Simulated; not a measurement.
# DyO6BiBa2, a composed functional: a self-consistent calculation at fixed positions

Program: an electronic-structure code (development build), plane waves with its own PAW datasets. The cell is a known structure type with other elements put in, at an estimated volume. It was generated, and needn't be a real material.

## Input

Lengths are in Å, energies in eV and positions fractional. Keys for the starting density, mixing and convergence are left out.

```yaml
crystal:
  lattice:
    - [0.0, 4.30284271, 4.30284271]
    - [4.30284271, 0.0, 4.30284271]
    - [4.30284271, 4.30284271, 0.0]
  atoms:
    - { symbol: Dy, position: [0.5, 0.5, 0.5] }
    - { symbol: O, position: [0.75, 0.25, 0.25] }
    - { symbol: O, position: [0.25, 0.75, 0.25] }
    - { symbol: O, position: [0.25, 0.75, 0.75] }
    - { symbol: O, position: [0.75, 0.25, 0.75] }
    - { symbol: O, position: [0.25, 0.25, 0.75] }
    - { symbol: O, position: [0.75, 0.75, 0.25] }
    - { symbol: Bi, position: [0.0, 0.0, 0.0] }
    - { symbol: Ba, position: [0.25, 0.25, 0.25] }
    - { symbol: Ba, position: [0.75, 0.75, 0.75] }
kpoints:
  mp_grid: { grid: [4, 4, 4], shift: [0.0, 0.0, 0.0] }
magnetization:
  spin_polarized: false
scf:
  occupations: { method: cold, width: 0.0306 }
  lower_state_search: "off"
hamiltonian:
  pseudopotentials: { kind: paw }
  xc: { exchange: { rpw86: 0.65, pbe: 0.35 }, correlation: pbe }
basis:
  ecutwfc: 420
```

## Result

- Free energy: -38503.1509 eV per cell, -3850.3151 eV per atom (its zero depends on the PAW datasets)
- Energy extrapolated to zero smearing: -38503.1477 eV per cell
- Valence electrons: 91
- k-points at the start of the run: 8
- Spin: not polarised

Electrons near each atom are the smooth valence density's integral over a sphere (radii in Å: Dy 1.40, O 0.95, Bi 1.40, Ba 1.40). The spheres may overlap, only waves up to 11 Å⁻¹ are summed, and the values aren't ionic charges.

| Atom | Electrons |
|---|---|
| Dy 1 | 18.35 |
| O 2 | 5.66 |
| O 3 | 5.66 |
| O 4 | 5.66 |
| O 5 | 5.66 |
| O 6 | 5.66 |
| O 7 | 5.66 |
| Bi 8 | 13.04 |
| Ba 9 | 7.34 |
| Ba 10 | 7.34 |

Long-wave Fourier components of the smooth valence density, as its integral over the cell times exp(-iG·r), in electrons:

| h k l | d, Å | Re | Im |
|---|---|---|---|
| 0 0 1 | 4.968 | -5.05 | 0.00 |
| 0 1 0 | 4.968 | -5.05 | 0.00 |
| 1 0 0 | 4.968 | -5.05 | 0.00 |
| 1 1 1 | 4.968 | -5.05 | 0.00 |
| 0 1 1 | 4.303 | 25.3 | 0.00 |
| 1 0 1 | 4.303 | 25.3 | 0.00 |
| 1 1 0 | 4.303 | 25.3 | 0.00 |
| 0 1 -1 | 3.043 | 18.4 | 0.00 |
| 1 0 -1 | 3.043 | 18.4 | 0.00 |
| 1 1 2 | 3.043 | 18.4 | 0.00 |
| 1 2 1 | 3.043 | 18.4 | 0.00 |
| 1 -1 0 | 3.043 | 18.4 | 0.00 |
| 2 1 1 | 3.043 | 18.4 | 0.00 |
| 0 1 2 | 2.595 | -4.62 | 0.00 |

This state isn't known to be the ground state.
